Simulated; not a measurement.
# Ni2Cr4O8, a composed functional: a self-consistent calculation at fixed positions

Program: an electronic-structure code (development build), plane waves with its own PAW datasets. The cell matches entry 2009226 of the Crystallography Open Database, at 0.994 times its volume per atom.

## Input

Lengths are in Å, energies in eV and positions fractional. Keys for the starting density, mixing and convergence are left out.

```yaml
crystal:
  lattice:
    - [0.0, 4.14637364, 4.14637364]
    - [4.14637364, 0.0, 4.14637364]
    - [4.14637364, 4.14637364, 0.0]
  atoms:
    - { symbol: Ni, position: [0.375, 0.375, 0.375] }
    - { symbol: Ni, position: [0.625, 0.625, 0.625] }
    - { symbol: Cr, position: [0.0, 0.0, 0.5] }
    - { symbol: Cr, position: [0.0, 0.5, 0.0] }
    - { symbol: Cr, position: [0.0, 0.0, 0.0] }
    - { symbol: Cr, position: [0.5, 0.0, 0.0] }
    - { symbol: O, position: [0.2386, 0.2385, 0.2385] }
    - { symbol: O, position: [0.2156, 0.7615, 0.7614] }
    - { symbol: O, position: [0.2385, 0.2386, 0.7844] }
    - { symbol: O, position: [0.7615, 0.2156, 0.7615] }
    - { symbol: O, position: [0.7844, 0.2385, 0.2385] }
    - { symbol: O, position: [0.7615, 0.7614, 0.7615] }
    - { symbol: O, position: [0.2385, 0.7844, 0.2386] }
    - { symbol: O, position: [0.7614, 0.7615, 0.2156] }
kpoints:
  mp_grid: { grid: [4, 4, 4], shift: [0.0, 0.0, 0.0] }
magnetization:
  spin_polarized: false
scf:
  occupations: { method: fermi_dirac, width: 0.0361 }
  lower_state_search: "off"
hamiltonian:
  pseudopotentials: { kind: paw }
  xc:
    exchange: { pbe: { weight: 1.0, kappa: 1.113, mu: 0.1472 } }
    correlation: lyp
basis:
  ecutwfc: 420
```

## Result

- Free energy: -29546.8878 eV per cell, -2110.4920 eV per atom (its zero depends on the PAW datasets)
- Energy extrapolated to zero smearing: -29546.8481 eV per cell
- Valence electrons: 140
- k-points at the start of the run: 13
- Spin: not polarised

Electrons near each atom are the smooth valence density's integral over a sphere (radii in Å: Ni 1.38, Cr 1.40, O 0.95). The spheres may overlap, only waves up to 11 Å⁻¹ are summed, and the values aren't ionic charges.

| Atom | Electrons |
|---|---|
| Ni 1 | 17.83 |
| Ni 2 | 17.83 |
| Cr 3 | 14.20 |
| Cr 4 | 14.20 |
| Cr 5 | 14.20 |
| Cr 6 | 14.20 |
| O 7 | 5.72 |
| O 8 | 5.72 |
| O 9 | 5.72 |
| O 10 | 5.72 |
| O 11 | 5.72 |
| O 12 | 5.72 |
| O 13 | 5.72 |
| O 14 | 5.72 |

Long-wave Fourier components of the smooth valence density, as its integral over the cell times exp(-iG·r), in electrons:

| h k l | d, Å | Re | Im |
|---|---|---|---|
| 0 0 1 | 4.788 | 5.37 | 0.00 |
| 0 1 0 | 4.788 | 5.37 | 0.00 |
| 1 0 0 | 4.788 | 5.37 | 0.00 |
| 1 1 1 | 4.788 | -5.37 | 0.00 |
| 0 1 -1 | 2.932 | 27.5 | 0.00 |
| 1 0 -1 | 2.932 | 27.5 | 0.00 |
| 1 1 2 | 2.932 | -27.5 | 0.00 |
| 1 2 1 | 2.932 | -27.5 | 0.00 |
| 1 -1 0 | 2.932 | 27.5 | 0.00 |
| 2 1 1 | 2.932 | -27.5 | 0.00 |
| 0 1 2 | 2.500 | 32.6 | 0.00 |
| 0 2 1 | 2.500 | 32.6 | 0.00 |
| 1 0 2 | 2.500 | 32.6 | 0.00 |
| 1 1 -1 | 2.500 | -32.6 | 0.00 |

This state isn't known to be the ground state.
